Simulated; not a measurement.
# Co4Sb4S4, r2SCAN: a self-consistent calculation at fixed positions

Program: an electronic-structure code (development build), plane waves with its own PAW datasets. The cell matches entry 9004093 of the Crystallography Open Database, at 0.973 times its volume per atom.

## Input

Lengths are in Å, energies in eV and positions fractional. Keys for the starting density, mixing and convergence are left out.

```yaml
crystal:
  lattice:
    - [4.82925575, 0.0, 3.57561148]
    - [0.0, 5.7994674, 0.0]
    - [4.82925575, 0.0, -3.57561148]
  atoms:
    - { symbol: Co, position: [0.1403, 0.0, 0.1403] }
    - { symbol: Co, position: [0.6403, 0.0, 0.6403] }
    - { symbol: Co, position: [0.1097, 0.5, 0.6097] }
    - { symbol: Co, position: [0.6097, 0.5, 0.1097] }
    - { symbol: Sb, position: [0.0206, 0.374, 0.0206] }
    - { symbol: Sb, position: [0.5206, 0.374, 0.5206] }
    - { symbol: Sb, position: [0.2294, 0.874, 0.7294] }
    - { symbol: Sb, position: [0.7294, 0.874, 0.2294] }
    - { symbol: S, position: [0.227, 0.6337, 0.227] }
    - { symbol: S, position: [0.727, 0.6337, 0.727] }
    - { symbol: S, position: [0.023, 0.1337, 0.523] }
    - { symbol: S, position: [0.523, 0.1337, 0.023] }
kpoints:
  mp_grid: { grid: [3, 3, 3], shift: [0.0, 0.0, 0.0] }
magnetization:
  spin_polarized: true
scf:
  occupations: { method: fermi_dirac }
hamiltonian:
  pseudopotentials: { kind: paw }
  xc: r2scan
basis:
  ecutwfc: 500
```

## Result

- Free energy: -50150.2650 eV per cell, -4179.1888 eV per atom (its zero depends on the PAW datasets)
- Energy extrapolated to zero smearing: -50150.2409 eV per cell
- Valence electrons: 152
- k-points at the start of the run: 8
- Spin: collinear, with every site's spin moment under 0.01 μB

Electrons near each atom are the smooth valence density's integral over a sphere (radii in Å: Co 1.39, Sb 1.40, S 1.32). The spheres may overlap, only waves up to 11 Å⁻¹ are summed, and the values aren't ionic charges.

| Atom | Electrons |
|---|---|
| Co 1 | 17.19 |
| Co 2 | 17.19 |
| Co 3 | 17.19 |
| Co 4 | 17.19 |
| Sb 5 | 13.28 |
| Sb 6 | 13.28 |
| Sb 7 | 13.28 |
| Sb 8 | 13.28 |
| S 9 | 5.50 |
| S 10 | 5.50 |
| S 11 | 5.50 |
| S 12 | 5.50 |

Long-wave Fourier components of the smooth valence density, as its integral over the cell times exp(-iG·r), in electrons:

| h k l | d, Å | Re | Im |
|---|---|---|---|
| 1 0 1 | 4.829 | 17.8 | 0.00 |
| 1 1 1 | 3.711 | -4.59 | -44.6 |
| 1 -1 1 | 3.711 | 4.59 | -44.6 |
| 1 1 -1 | 3.044 | 18.8 | -17.7 |
| 1 -1 -1 | 3.044 | 18.8 | 17.7 |
| 0 2 0 | 2.900 | 48.3 | 24.6 |
| 0 0 2 | 2.874 | 0.00 | -60.2 |
| 2 0 0 | 2.874 | 0.00 | -60.2 |
| 0 1 2 | 2.575 | -24.7 | -26.6 |
| 0 1 -2 | 2.575 | -24.7 | -26.6 |
| 2 1 0 | 2.575 | -24.7 | -26.6 |
| 2 -1 0 | 2.575 | -24.7 | 26.6 |
| 1 2 1 | 2.486 | -8.06 | 35.6 |
| 1 -2 1 | 2.486 | -8.06 | -35.6 |

This state isn't known to be the ground state.
